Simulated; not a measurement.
# I2Cu2, PBE: a self-consistent calculation at fixed positions

Program: an electronic-structure code (development build), plane waves with its own PAW datasets. The cell is strained, with displaced atoms. It was generated, and needn't be a real material.

## Input

Lengths are in Å, energies in eV and positions fractional. Keys for the starting density, mixing and convergence are left out.

```yaml
crystal:
  lattice:
    - [-3.111044, 0.004748, 3.144492]
    - [3.125604, 0.025325, 3.159053]
    - [0.020577, 6.337374, 0.030073]
  atoms:
    - { symbol: I, position: [0.997811, 0.487384, 0.265404] }
    - { symbol: I, position: [0.504857, 0.004763, 0.747237] }
    - { symbol: Cu, position: [0.019528, 0.013451, 0.999871] }
    - { symbol: Cu, position: [0.506399, 0.523106, 0.50378] }
kpoints:
  mp_grid: { grid: [4, 4, 3], shift: [0.0, 0.0, 0.5] }
magnetization:
  spin_polarized: false
scf:
  occupations: { method: fermi_dirac }
  lower_state_search: "off"
hamiltonian:
  pseudopotentials: { kind: paw }
  xc: pbe
basis:
  ecutwfc: 420
```

## Result

- Free energy: -28276.5537 eV per cell, -7069.1384 eV per atom (its zero depends on the PAW datasets)
- Energy extrapolated to zero smearing: -28276.5536 eV per cell
- Valence electrons: 72
- k-points at the start of the run: 26
- Spin: not polarised

Electrons near each atom are the smooth valence density's integral over a sphere (radii in Å: I 1.40, Cu 1.40). The spheres may overlap, only waves up to 11 Å⁻¹ are summed, and the values aren't ionic charges.

| Atom | Electrons |
|---|---|
| I 1 | 15.09 |
| I 2 | 15.09 |
| Cu 3 | 18.24 |
| Cu 4 | 18.33 |

Long-wave Fourier components of the smooth valence density, as its integral over the cell times exp(-iG·r), in electrons:

| h k l | d, Å | Re | Im |
|---|---|---|---|
| 0 0 1 | 6.337 | -1.69 | 0.50 |
| 0 1 0 | 4.444 | 0.15 | -0.42 |
| 1 0 0 | 4.423 | -0.10 | -0.79 |
| 0 1 1 | 3.658 | 31.6 | 19.5 |
| 1 0 1 | 3.631 | 30.1 | -26.2 |
| 1 0 -1 | 3.623 | 30.5 | 21.0 |
| 0 1 -1 | 3.619 | 32.7 | -26.3 |
| 0 0 2 | 3.168 | 8.91 | 0.99 |
| 1 1 0 | 3.152 | 8.24 | -6.17 |
| 1 -1 0 | 3.118 | 8.74 | 1.68 |
| 1 1 1 | 2.833 | -0.37 | 0.04 |
| 1 1 -1 | 2.811 | 2.41 | -0.51 |
| 1 -1 -1 | 2.805 | 0.57 | -2.36 |
| 1 -1 1 | 2.791 | 1.72 | -1.79 |

This state isn't known to be the ground state.
